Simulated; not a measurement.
# Mn2Se2H4Ti2Os2, a composed functional: a self-consistent calculation at fixed positions

Program: an electronic-structure code (development build), plane waves with its own PAW datasets. The cell is a stack of two films. It was generated, and needn't be a real material.

## Input

Lengths are in Å, energies in eV and positions fractional. Keys for the starting density, mixing and convergence are left out.

```yaml
crystal:
  lattice:
    - [4.260039, 0.067613, -0.012317]
    - [0.900422, -3.058503, -0.007306]
    - [-0.03333, 0.017151, 11.497976]
  atoms:
    - { symbol: Mn, position: [0.732914, 0.913427, 0.061865] }
    - { symbol: Mn, position: [0.073725, 0.240812, 0.319514] }
    - { symbol: Se, position: [0.422951, 0.595485, 0.193372] }
    - { symbol: Se, position: [0.740018, 0.901265, 0.447082] }
    - { symbol: H, position: [0.207826, 0.267875, 0.721674] }
    - { symbol: Ti, position: [0.420081, 0.801852, 0.816036] }
    - { symbol: Ti, position: [0.960247, 0.77707, 0.624272] }
    - { symbol: H, position: [0.71355, 0.286438, 0.716875] }
    - { symbol: H, position: [0.145668, 0.805814, 0.92902] }
    - { symbol: H, position: [0.64556, 0.279452, 0.924804] }
    - { symbol: Os, position: [0.432191, 0.286632, 0.606302] }
    - { symbol: Os, position: [0.977467, 0.299615, 0.829689] }
kpoints:
  mp_grid: { grid: [5, 6, 2], shift: [0.0, 0.5, 0.5] }
magnetization:
  spin_polarized: false
scf:
  occupations: { method: fermi_dirac }
  lower_state_search: "off"
hamiltonian:
  pseudopotentials: { kind: paw }
  xc:
    exchange: { pbe: { weight: 1.0, kappa: 1.015, mu: 0.1659 } }
    correlation: pbe
basis:
  ecutwfc: 420
```

## Result

- Free energy: -46283.7634 eV per cell, -3856.9803 eV per atom (its zero depends on the PAW datasets)
- Energy extrapolated to zero smearing: -46283.5041 eV per cell
- Valence electrons: 122
- k-points at the start of the run: 30
- Spin: not polarised

Electrons near each atom are the smooth valence density's integral over a sphere (radii in Å: Mn 1.40, Se 1.40, H 0.66, Ti 1.40, Os 1.40). The spheres may overlap, only waves up to 11 Å⁻¹ are summed, and the values aren't ionic charges.

| Atom | Electrons |
|---|---|
| Mn 1 | 14.10 |
| Mn 2 | 14.18 |
| Se 3 | 15.00 |
| Se 4 | 15.39 |
| H 5 | 0.93 |
| Ti 6 | 11.85 |
| Ti 7 | 11.89 |
| H 8 | 0.79 |
| H 9 | 0.66 |
| H 10 | 0.67 |
| Os 11 | 15.44 |
| Os 12 | 15.58 |

Long-wave Fourier components of the smooth valence density, as its integral over the cell times exp(-iG·r), in electrons:

| h k l | d, Å | Re | Im |
|---|---|---|---|
| 0 0 1 | 11.498 | -8.80 | 6.04 |
| 0 0 2 | 5.749 | -10.2 | -3.39 |
| 1 0 0 | 4.106 | -0.77 | 8.06 |
| 1 0 -1 | 3.872 | -6.63 | -3.48 |
| 1 0 1 | 3.861 | -2.28 | 4.35 |
| 0 0 3 | 3.833 | -9.00 | 0.74 |
| 1 0 -2 | 3.349 | -3.12 | 5.78 |
| 1 0 2 | 3.334 | -2.38 | 44.1 |
| 0 1 0 | 3.072 | 8.11 | 2.71 |
| 0 1 -1 | 2.971 | -6.30 | 5.36 |
| 0 1 1 | 2.966 | 0.30 | 6.80 |
| 0 0 4 | 2.874 | -16.0 | -16.3 |
| 1 1 0 | 2.852 | -7.60 | 6.09 |
| 1 0 -3 | 2.808 | -6.95 | 1.42 |

This state isn't known to be the ground state.
